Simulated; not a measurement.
# F12K2Rb4Bi, a composed functional: a self-consistent calculation at fixed positions

Program: an electronic-structure code (development build), plane waves with its own PAW datasets. The cell is a crystal's, with a point defect. It was generated, and needn't be a real material.

## Input

Lengths are in Å, energies in eV and positions fractional. Keys for the starting density, mixing and convergence are left out.

```yaml
crystal:
  lattice:
    - [-4.829896, 0.094193, 4.704228]
    - [4.597331, 0.003013, 4.471663]
    - [-0.091179, 9.662742, 0.097206]
  atoms:
    - { symbol: F, position: [0.255237, 0.756726, 0.476501] }
    - { symbol: F, position: [0.770492, 0.23841, 0.023318] }
    - { symbol: F, position: [0.032586, 0.006308, 0.229538] }
    - { symbol: F, position: [0.496742, 0.485954, 0.756052] }
    - { symbol: F, position: [0.25677, 0.750198, 0.998768] }
    - { symbol: F, position: [0.69767, 0.279489, 0.503359] }
    - { symbol: F, position: [0.019882, 0.998818, 0.762842] }
    - { symbol: F, position: [0.474276, 0.503089, 0.257555] }
    - { symbol: F, position: [0.213524, 0.19775, 0.010562] }
    - { symbol: F, position: [0.763873, 0.72317, 0.509858] }
    - { symbol: F, position: [0.28025, 0.243713, 0.474648] }
    - { symbol: F, position: [0.706162, 0.796243, 0.989127] }
    - { symbol: K, position: [0.055483, 0.001212, 0.474856] }
    - { symbol: K, position: [0.486487, 0.47032, 0.990787] }
    - { symbol: Rb, position: [0.983387, 0.5071, 0.242288] }
    - { symbol: Rb, position: [0.479495, 0.99566, 0.746901] }
    - { symbol: Rb, position: [0.006418, 0.534607, 0.748653] }
    - { symbol: Rb, position: [0.466616, 0.99394, 0.232222] }
    - { symbol: Bi, position: [0.488192, 0.491523, 0.542078] }
kpoints:
  mp_grid: { grid: [3, 3, 2], shift: [0.5, 0.5, 0.0] }
magnetization:
  spin_polarized: false
scf:
  occupations: { method: cold, width: 0.1474 }
  lower_state_search: "off"
hamiltonian:
  pseudopotentials: { kind: paw }
  xc: { exchange: r2scan, correlation: pbesol }
basis:
  ecutwfc: 500
```

## Result

- Free energy: -38395.9084 eV per cell, -2020.8373 eV per atom (its zero depends on the PAW datasets)
- Energy extrapolated to zero smearing: -38395.9512 eV per cell
- Valence electrons: 153
- k-points at the start of the run: 10
- Spin: not polarised

Electrons near each atom are the smooth valence density's integral over a sphere (radii in Å: F 0.96, K 1.40, Rb 1.40, Bi 1.40). The spheres may overlap, only waves up to 11 Å⁻¹ are summed, and the values aren't ionic charges.

| Atom | Electrons |
|---|---|
| F 1 | 6.72 |
| F 2 | 6.54 |
| F 3 | 6.56 |
| F 4 | 6.76 |
| F 5 | 6.56 |
| F 6 | 6.75 |
| F 7 | 6.57 |
| F 8 | 6.64 |
| F 9 | 6.51 |
| F 10 | 6.68 |
| F 11 | 6.75 |
| F 12 | 6.54 |
| K 13 | 8.12 |
| K 14 | 7.97 |
| Rb 15 | 7.43 |
| Rb 16 | 7.44 |
| Rb 17 | 7.43 |
| Rb 18 | 7.45 |
| Bi 19 | 12.68 |

Long-wave Fourier components of the smooth valence density, as its integral over the cell times exp(-iG·r), in electrons:

| h k l | d, Å | Re | Im |
|---|---|---|---|
| 0 0 1 | 9.660 | -10.3 | 0.10 |
| 1 0 0 | 6.738 | -15.5 | -10.1 |
| 0 1 0 | 6.411 | -8.93 | -0.16 |
| 1 0 1 | 5.600 | -1.91 | -2.15 |
| 1 0 -1 | 5.456 | 5.26 | 6.79 |
| 0 1 1 | 5.345 | 2.44 | -5.00 |
| 0 1 -1 | 5.338 | 7.79 | 3.70 |
| 0 0 2 | 4.830 | 23.1 | -3.33 |
| 1 -1 0 | 4.709 | 24.7 | -9.55 |
| 1 1 0 | 4.583 | 25.9 | -4.23 |
| 1 -1 1 | 4.263 | -9.68 | 14.6 |
| 1 -1 -1 | 4.202 | -10.8 | 8.11 |
| 1 1 1 | 4.173 | -11.8 | -1.28 |
| 1 1 -1 | 4.109 | -4.13 | -3.56 |

This state isn't known to be the ground state.
